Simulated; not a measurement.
# Lu2ZrB2O6, r2SCAN: a self-consistent calculation at fixed positions

Program: an electronic-structure code (development build), plane waves with its own PAW datasets. The cell is a crystal's, with a point defect. It was generated, and needn't be a real material.

## Input

Lengths are in Å, energies in eV and positions fractional. Keys for the starting density, mixing and convergence are left out.

```yaml
crystal:
  lattice:
    - [2.51194, 4.324508, 0.15852]
    - [-2.604567, 4.377986, 0.171362]
    - [0.016681, -2.690317, 5.316084]
  atoms:
    - { symbol: Lu, position: [0.005952, 0.992522, 0.004831] }
    - { symbol: Lu, position: [0.211848, 0.206317, 0.627058] }
    - { symbol: Zr, position: [0.793005, 0.786348, 0.369114] }
    - { symbol: B, position: [0.406888, 0.403042, 0.21086] }
    - { symbol: B, position: [0.596561, 0.595716, 0.792306] }
    - { symbol: O, position: [0.249773, 0.252918, 0.207749] }
    - { symbol: O, position: [0.700446, 0.255961, 0.209997] }
    - { symbol: O, position: [0.256891, 0.700851, 0.221544] }
    - { symbol: O, position: [0.287381, 0.746938, 0.786371] }
    - { symbol: O, position: [0.751214, 0.742391, 0.782233] }
    - { symbol: O, position: [0.744484, 0.296694, 0.786058] }
kpoints:
  mp_grid: { grid: [4, 4, 4], shift: [0.5, 0.5, 0.0] }
magnetization:
  spin_polarized: false
scf:
  occupations: { method: fermi_dirac, width: 0.0127 }
  lower_state_search: "off"
hamiltonian:
  pseudopotentials: { kind: paw }
  xc: r2scan
basis:
  ecutwfc: 500
```

## Result

- Free energy: -37413.6901 eV per cell, -3401.2446 eV per atom (its zero depends on the PAW datasets)
- Energy extrapolated to zero smearing: -37413.6875 eV per cell
- Valence electrons: 104
- k-points at the start of the run: 32
- Spin: not polarised

Electrons near each atom are the smooth valence density's integral over a sphere (radii in Å: Lu 1.40, Zr 1.40, B 1.15, O 0.95). The spheres may overlap, only waves up to 11 Å⁻¹ are summed, and the values aren't ionic charges.

| Atom | Electrons |
|---|---|
| Lu 1 | 24.32 |
| Lu 2 | 22.84 |
| Zr 3 | 10.01 |
| B 4 | 6.31 |
| B 5 | 5.94 |
| O 6 | 6.01 |
| O 7 | 6.08 |
| O 8 | 6.05 |
| O 9 | 6.04 |
| O 10 | 6.00 |
| O 11 | 6.02 |

Long-wave Fourier components of the smooth valence density, as its integral over the cell times exp(-iG·r), in electrons:

| h k l | d, Å | Re | Im |
|---|---|---|---|
| 0 0 1 | 5.414 | 8.77 | 8.10 |
| 0 1 0 | 4.337 | 21.0 | -10.6 |
| 1 0 0 | 4.256 | 21.1 | -12.5 |
| 1 1 -1 | 4.116 | 21.0 | 12.3 |
| 1 1 0 | 3.956 | 6.65 | -5.60 |
| 0 1 -1 | 3.833 | 6.45 | 6.36 |
| 1 0 -1 | 3.792 | 6.75 | 5.81 |
| 0 1 1 | 3.065 | 17.7 | 9.81 |
| 1 0 1 | 3.027 | 17.9 | 8.85 |
| 1 1 -2 | 2.858 | 17.1 | -9.36 |
| 0 0 2 | 2.707 | -8.94 | -12.2 |
| 1 1 1 | 2.702 | 44.9 | -3.24 |
| 0 1 -2 | 2.572 | 44.2 | 4.56 |
| 1 0 -2 | 2.564 | 42.7 | 2.72 |

This state isn't known to be the ground state.
